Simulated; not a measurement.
# Pd5InSe, PBE: a self-consistent calculation at fixed positions

Program: an electronic-structure code (development build), plane waves with its own PAW datasets. The cell is a known structure type with other elements put in, at an estimated volume. It was generated, and needn't be a real material.

## Input

Lengths are in Å, energies in eV and positions fractional. Keys for the starting density, mixing and convergence are left out.

```yaml
crystal:
  lattice:
    - [4.090691, 0.0, 0.0]
    - [0.0, 4.090691, 0.0]
    - [0.0, 0.0, 7.184691]
  atoms:
    - { symbol: Pd, position: [0.5, 0.0, 0.7262] }
    - { symbol: Pd, position: [0.0, 0.5, 0.7262] }
    - { symbol: Pd, position: [0.5, 0.0, 0.2738] }
    - { symbol: Pd, position: [0.0, 0.5, 0.2738] }
    - { symbol: Pd, position: [0.0, 0.0, 0.0] }
    - { symbol: In, position: [0.5, 0.5, 0.0] }
    - { symbol: Se, position: [0.0, 0.0, 0.5] }
kpoints:
  mp_grid: { grid: [5, 5, 3], shift: [0.5, 0.5, 0.5] }
magnetization:
  spin_polarized: false
scf:
  occupations: { method: gaussian, width: 0.018 }
  lower_state_search: "off"
hamiltonian:
  pseudopotentials: { kind: paw }
  xc: pbe
basis:
  ecutwfc: 420
```

## Result

- Free energy: -45933.7321 eV per cell, -6561.9617 eV per atom (its zero depends on the PAW datasets)
- Energy extrapolated to zero smearing: -45933.7318 eV per cell
- Valence electrons: 119
- k-points at the start of the run: 12
- Spin: not polarised

Electrons near each atom are the smooth valence density's integral over a sphere (radii in Å: Pd 1.40, In 1.40, Se 1.40). The spheres may overlap, only waves up to 11 Å⁻¹ are summed, and the values aren't ionic charges.

| Atom | Electrons |
|---|---|
| Pd 1 | 17.31 |
| Pd 2 | 17.31 |
| Pd 3 | 17.31 |
| Pd 4 | 17.31 |
| Pd 5 | 17.32 |
| In 6 | 11.55 |
| Se 7 | 15.15 |

Long-wave Fourier components of the smooth valence density, as its integral over the cell times exp(-iG·r), in electrons:

| h k l | d, Å | Re | Im |
|---|---|---|---|
| 0 0 1 | 7.185 | 3.57 | 0.00 |
| 0 1 0 | 4.091 | 17.3 | 0.00 |
| 1 0 0 | 4.091 | 17.3 | 0.00 |
| 0 0 2 | 3.592 | -16.6 | 0.00 |
| 0 1 1 | 3.555 | -7.36 | 0.00 |
| 0 1 -1 | 3.555 | -7.36 | 0.00 |
| 1 0 1 | 3.555 | -7.36 | 0.00 |
| 1 0 -1 | 3.555 | -7.36 | 0.00 |
| 1 1 0 | 2.893 | -16.1 | 0.00 |
| 1 -1 0 | 2.893 | -16.1 | 0.00 |
| 0 1 2 | 2.699 | 13.9 | 0.00 |
| 0 1 -2 | 2.699 | 13.9 | 0.00 |
| 1 0 2 | 2.699 | 13.9 | 0.00 |
| 1 0 -2 | 2.699 | 13.9 | 0.00 |

This state isn't known to be the ground state.
